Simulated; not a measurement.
# Ni4Mo2, r2SCAN: a self-consistent calculation at fixed positions

Program: an electronic-structure code (development build), plane waves with its own PAW datasets. The cell is a known structure type with other elements put in, then strained and with its atoms displaced. It was generated, and needn't be a real material.

## Input

Lengths are in Å, energies in eV and positions fractional. Keys for the starting density, mixing and convergence are left out.

```yaml
crystal:
  lattice:
    - [-0.010224, 3.401852, 3.276071]
    - [3.373414, -0.056949, 3.322796]
    - [3.325977, 3.40114, -0.009513]
  atoms:
    - { symbol: Ni, position: [0.592374, 0.645491, 0.648479] }
    - { symbol: Ni, position: [0.146942, 0.596915, 0.615483] }
    - { symbol: Ni, position: [0.605777, 0.618683, 0.135613] }
    - { symbol: Ni, position: [0.64988, 0.120874, 0.600228] }
    - { symbol: Mo, position: [0.021918, 0.00031, 0.965289] }
    - { symbol: Mo, position: [0.198683, 0.274581, 0.275322] }
kpoints:
  mp_grid: { grid: [5, 5, 5], shift: [0.0, 0.5, 0.0] }
magnetization:
  spin_polarized: false
scf:
  occupations: { method: fermi_dirac }
  lower_state_search: "off"
hamiltonian:
  pseudopotentials: { kind: paw }
  xc: r2scan
basis:
  ecutwfc: 500
```

## Result

- Free energy: -33315.5551 eV per cell, -5552.5925 eV per atom (its zero depends on the PAW datasets)
- Energy extrapolated to zero smearing: -33315.4172 eV per cell
- Valence electrons: 100
- k-points at the start of the run: 63
- Spin: not polarised

Electrons near each atom are the smooth valence density's integral over a sphere (radii in Å: Ni 1.38, Mo 1.40). The spheres may overlap, only waves up to 11 Å⁻¹ are summed, and the values aren't ionic charges.

| Atom | Electrons |
|---|---|
| Ni 1 | 18.14 |
| Ni 2 | 18.16 |
| Ni 3 | 18.11 |
| Ni 4 | 18.11 |
| Mo 5 | 12.55 |
| Mo 6 | 12.57 |

Long-wave Fourier components of the smooth valence density, as the integral over the cell of the density times exp(-iG·r), in electrons:

| h k l | d, Å | Re | Im |
|---|---|---|---|
| 0 1 0 | 3.940 | -13.6 | 10.9 |
| 1 0 0 | 3.867 | -11.7 | 7.31 |
| 0 0 1 | 3.867 | -14.7 | 12.3 |
| 1 1 1 | 3.853 | -8.71 | -14.0 |
| 1 0 1 | 3.429 | 1.25 | -0.76 |
| 0 1 1 | 3.354 | -2.54 | 5.24 |
| 1 1 0 | 3.304 | 4.71 | -2.53 |
| 1 -1 0 | 2.418 | 11.1 | 12.8 |
| 0 1 -1 | 2.399 | 11.4 | 0.67 |
| 1 1 2 | 2.378 | 11.0 | 7.10 |
| 1 2 1 | 2.367 | 10.9 | 6.20 |
| 2 1 1 | 2.360 | 10.7 | 1.35 |
| 1 0 -1 | 2.341 | 9.25 | 1.21 |
| 1 -1 1 | 2.078 | 17.7 | -22.5 |

This state isn't known to be the ground state. Spin polarisation was switched off, and a magnetic state may lie much lower.
